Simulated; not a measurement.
# Sn2Mn2Co4, PBE: a self-consistent calculation at fixed positions

Program: an electronic-structure code (development build), plane waves with its own PAW datasets. The cell is strained, with displaced atoms. It was generated, and needn't be a real material.

## Input

Lengths are in Å, energies in eV and positions fractional. Keys for the starting density, mixing and convergence are left out.

```yaml
crystal:
  lattice:
    - [-3.059641, 5.868529, 2.799755]
    - [3.06403, -0.067414, 2.938971]
    - [3.008317, 2.914453, -0.011701]
  atoms:
    - { symbol: Sn, position: [0.249751, 0.741883, 0.535388] }
    - { symbol: Sn, position: [0.778146, 0.256251, 0.512355] }
    - { symbol: Mn, position: [0.998251, 0.141203, 0.900117] }
    - { symbol: Mn, position: [0.468773, 0.401274, 0.001328] }
    - { symbol: Co, position: [0.121526, 0.413597, 0.245856] }
    - { symbol: Co, position: [0.653201, 0.753475, 0.39043] }
    - { symbol: Co, position: [0.374566, 0.165689, 0.710795] }
    - { symbol: Co, position: [0.852865, 0.61268, 0.801858] }
kpoints:
  mp_grid: { grid: [3, 5, 5], shift: [0.5, 0.5, 0.0] }
magnetization:
  spin_polarized: false
scf:
  occupations: { method: fermi_dirac }
  lower_state_search: "off"
hamiltonian:
  pseudopotentials: { kind: paw }
  xc: pbe
basis:
  ecutwfc: 420
```

## Result

- Free energy: -40345.6808 eV per cell, -5043.2101 eV per atom (its zero depends on the PAW datasets)
- Energy extrapolated to zero smearing: -40345.4226 eV per cell
- Valence electrons: 126
- k-points at the start of the run: 38
- Spin: not polarised

Electrons near each atom are the smooth valence density's integral over a sphere (radii in Å: Sn 1.40, Mn 1.40, Co 1.39). The spheres may overlap, only waves up to 11 Å⁻¹ are summed, and the values aren't ionic charges.

| Atom | Electrons |
|---|---|
| Sn 1 | 12.76 |
| Sn 2 | 13.00 |
| Mn 3 | 15.07 |
| Mn 4 | 15.06 |
| Co 5 | 17.23 |
| Co 6 | 17.25 |
| Co 7 | 17.16 |
| Co 8 | 17.18 |

Long-wave Fourier components of the smooth valence density, as the integral over the cell of the density times exp(-iG·r), in electrons:

| h k l | d, Å | Re | Im |
|---|---|---|---|
| 1 0 0 | 6.768 | 3.23 | 0.76 |
| 0 1 1 | 3.626 | 0.33 | -6.18 |
| 0 1 0 | 3.575 | -17.9 | -11.9 |
| 1 0 1 | 3.557 | 5.64 | -4.77 |
| 1 -1 0 | 3.493 | 10.8 | 0.37 |
| 0 0 1 | 3.408 | -6.59 | 13.0 |
| 1 1 1 | 3.388 | 6.01 | 8.74 |
| 2 0 0 | 3.384 | -3.78 | 7.95 |
| 1 -1 -1 | 3.034 | -13.4 | -7.76 |
| 2 0 1 | 2.940 | -8.34 | 13.5 |
| 1 1 0 | 2.909 | -17.5 | -5.49 |
| 2 -1 0 | 2.781 | -11.6 | 24.5 |
| 1 0 -1 | 2.704 | 8.74 | -4.83 |
| 2 1 1 | 2.655 | 0.83 | -6.19 |

This state isn't known to be the ground state. Spin polarisation was switched off, and a magnetic state may lie much lower.
